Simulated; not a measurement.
# Y, PBEsol: a self-consistent calculation at fixed positions

Program: an electronic-structure code (development build), plane waves with its own PAW datasets. The cell is a known structure type with other elements put in, at an estimated volume. It was generated, and needn't be a real material.

## Input

Lengths are in Å, energies in eV and positions fractional. Keys for the starting density, mixing and convergence are left out.

```yaml
crystal:
  lattice:
    - [-1.892266, 1.892266, 1.892266]
    - [1.892266, -1.892266, 1.892266]
    - [1.892266, 1.892266, -1.892266]
  atoms:
    - { symbol: "Y", position: [0.0, 0.0, 0.0] }
kpoints:
  mp_grid: { grid: [7, 7, 7], shift: [0.0, 0.0, 0.0] }
magnetization:
  spin_polarized: false
scf:
  occupations: { method: fermi_dirac }
  lower_state_search: "off"
hamiltonian:
  pseudopotentials: { kind: paw }
  xc: pbesol
basis:
  ecutwfc: 420
```

## Result

- Free energy: -3794.8970 eV per cell, -3794.8970 eV per atom (its zero depends on the PAW datasets)
- Energy extrapolated to zero smearing: -3794.8658 eV per cell
- Valence electrons: 11
- k-points at the start of the run: 20
- Spin: not polarised

Electrons near each atom are the smooth valence density's integral over a sphere (radii in Å: Y 1.40). The spheres may overlap, only waves up to 11 Å⁻¹ are summed, and the values aren't ionic charges.

| Atom | Electrons |
|---|---|
| Y 1 | 9.03 |

Long-wave Fourier components of the smooth valence density, as its integral over the cell times exp(-iG·r), in electrons:

| h k l | d, Å | Re | Im |
|---|---|---|---|
| 0 0 1 | 2.676 | 4.53 | 0.00 |
| 0 1 0 | 2.676 | 4.53 | 0.00 |
| 0 1 -1 | 2.676 | 4.53 | 0.00 |
| 1 0 0 | 2.676 | 4.53 | 0.00 |
| 1 0 -1 | 2.676 | 4.53 | 0.00 |
| 1 -1 0 | 2.676 | 4.53 | 0.00 |
| 1 1 -1 | 1.892 | 2.61 | 0.00 |
| 1 -1 1 | 1.892 | 2.61 | 0.00 |
| 1 -1 -1 | 1.892 | 2.61 | 0.00 |
| 0 1 1 | 1.545 | 1.39 | 0.00 |
| 0 1 -2 | 1.545 | 1.39 | 0.00 |
| 0 2 -1 | 1.545 | 1.39 | 0.00 |
| 1 0 1 | 1.545 | 1.39 | 0.00 |
| 1 0 -2 | 1.545 | 1.39 | 0.00 |

This state isn't known to be the ground state.
